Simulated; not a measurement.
# YRu2Si2, a composed functional: a self-consistent calculation at fixed positions

Program: an electronic-structure code (development build), plane waves with its own PAW datasets. The cell is strained, with displaced atoms. It was generated, and needn't be a real material.

## Input

Lengths are in Å, energies in eV and positions fractional. Keys for the starting density, mixing and convergence are left out.

```yaml
crystal:
  lattice:
    - [-0.056151, 4.143563, 0.029106]
    - [4.15975, -0.056151, -0.006646]
    - [2.059426, 2.010308, -4.908675]
  atoms:
    - { symbol: "Y", position: [0.992365, 0.978704, 0.011455] }
    - { symbol: Ru, position: [0.753938, 0.259397, 0.482748] }
    - { symbol: Ru, position: [0.273324, 0.757644, 0.483039] }
    - { symbol: Si, position: [0.369396, 0.347986, 0.274151] }
    - { symbol: Si, position: [0.595713, 0.613948, 0.766819] }
kpoints:
  mp_grid: { grid: [5, 5, 4], shift: [0.0, 0.5, 0.5] }
magnetization:
  spin_polarized: false
scf:
  occupations: { method: fermi_dirac, width: 0.0356 }
  lower_state_search: "off"
hamiltonian:
  pseudopotentials: { kind: paw }
  xc: { exchange: r2scan, correlation: pbe }
basis:
  ecutwfc: 500
```

## Result

- Free energy: -16921.7306 eV per cell, -3384.3461 eV per atom (its zero depends on the PAW datasets)
- Energy extrapolated to zero smearing: -16921.7245 eV per cell
- Valence electrons: 51
- k-points at the start of the run: 50
- Spin: not polarised

Electrons near each atom are the smooth valence density's integral over a sphere (radii in Å: Y 1.40, Ru 1.40, Si 1.40). The spheres may overlap, only waves up to 11 Å⁻¹ are summed, and the values aren't ionic charges.

| Atom | Electrons |
|---|---|
| Y 1 | 8.78 |
| Ru 2 | 15.45 |
| Ru 3 | 15.47 |
| Si 4 | 4.25 |
| Si 5 | 3.70 |

Long-wave Fourier components of the smooth valence density, as its integral over the cell times exp(-iG·r), in electrons:

| h k l | d, Å | Re | Im |
|---|---|---|---|
| 0 0 1 | 4.920 | -18.5 | -3.43 |
| 1 0 0 | 3.837 | 2.41 | 0.13 |
| 0 1 1 | 3.834 | 4.03 | 0.45 |
| 0 1 0 | 3.827 | 3.98 | 0.60 |
| 1 0 1 | 3.799 | 5.73 | -0.07 |
| 1 -1 0 | 2.975 | -11.9 | 0.14 |
| 1 1 1 | 2.896 | -11.8 | 1.37 |
| 1 0 -1 | 2.589 | 6.13 | 0.52 |
| 0 1 2 | 2.579 | 5.14 | -0.16 |
| 0 1 -1 | 2.572 | 5.22 | 1.08 |
| 1 -1 -1 | 2.559 | 20.6 | -2.31 |
| 1 0 2 | 2.554 | 4.14 | -0.68 |
| 1 -1 1 | 2.533 | 20.0 | 0.59 |
| 1 1 0 | 2.504 | 19.8 | -1.47 |

This state isn't known to be the ground state.
